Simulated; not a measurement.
# Mn2Te2Sn, a composed functional: a self-consistent calculation at fixed positions

Program: an electronic-structure code (development build), plane waves with its own PAW datasets. The cell is a crystal's, with a point defect. It was generated, and needn't be a real material.

## Input

Lengths are in Å, energies in eV and positions fractional. Keys for the starting density, mixing and convergence are left out.

```yaml
crystal:
  lattice:
    - [-3.331361, -0.077288, 3.322148]
    - [3.298824, 0.034954, 3.28961]
    - [0.112242, 6.601877, -0.042334]
  atoms:
    - { symbol: Mn, position: [0.997615, 0.992763, 0.997397] }
    - { symbol: Mn, position: [0.495349, 0.492003, 0.4953] }
    - { symbol: Te, position: [0.969729, 0.006986, 0.48563] }
    - { symbol: Te, position: [0.509266, 0.500924, 0.998759] }
    - { symbol: Sn, position: [0.54182, 0.063041, 0.306783] }
kpoints:
  mp_grid: { grid: [4, 4, 3], shift: [0.5, 0.5, 0.5] }
magnetization:
  spin_polarized: false
scf:
  occupations: { method: fermi_dirac }
  lower_state_search: "off"
hamiltonian:
  pseudopotentials: { kind: paw }
  xc: { exchange: rpbe, correlation: pbe }
basis:
  ecutwfc: 420
```

## Result

- Free energy: -27808.1000 eV per cell, -5561.6200 eV per atom (its zero depends on the PAW datasets)
- Energy extrapolated to zero smearing: -27807.7716 eV per cell
- Valence electrons: 76
- k-points at the start of the run: 24
- Spin: not polarised

Electrons near each atom are the smooth valence density's integral over a sphere (radii in Å: Mn 1.40, Te 1.40, Sn 1.40). The spheres may overlap, only waves up to 11 Å⁻¹ are summed, and the values aren't ionic charges.

| Atom | Electrons |
|---|---|
| Mn 1 | 13.80 |
| Mn 2 | 14.12 |
| Te 3 | 14.25 |
| Te 4 | 13.97 |
| Sn 5 | 12.68 |

Long-wave Fourier components of the smooth valence density, as its integral over the cell times exp(-iG·r), in electrons:

| h k l | d, Å | Re | Im |
|---|---|---|---|
| 0 0 1 | 6.599 | -4.20 | -12.8 |
| 1 0 0 | 4.703 | -10.8 | 5.77 |
| 0 1 0 | 4.658 | 9.89 | -4.75 |
| 1 0 -1 | 3.891 | 2.03 | -10.2 |
| 0 1 1 | 3.833 | -5.65 | -5.92 |
| 0 1 -1 | 3.779 | 1.56 | 11.9 |
| 1 0 1 | 3.771 | 7.15 | 6.40 |
| 1 -1 0 | 3.313 | 33.2 | 0.04 |
| 1 1 0 | 3.306 | 35.0 | 7.81 |
| 0 0 2 | 3.299 | 35.3 | 8.81 |
| 1 -1 -1 | 3.002 | 3.86 | -8.86 |
| 1 1 -1 | 2.970 | -2.48 | -8.87 |
| 1 1 1 | 2.941 | 7.02 | 1.07 |
| 1 -1 1 | 2.922 | 2.17 | 4.17 |

This state isn't known to be the ground state.
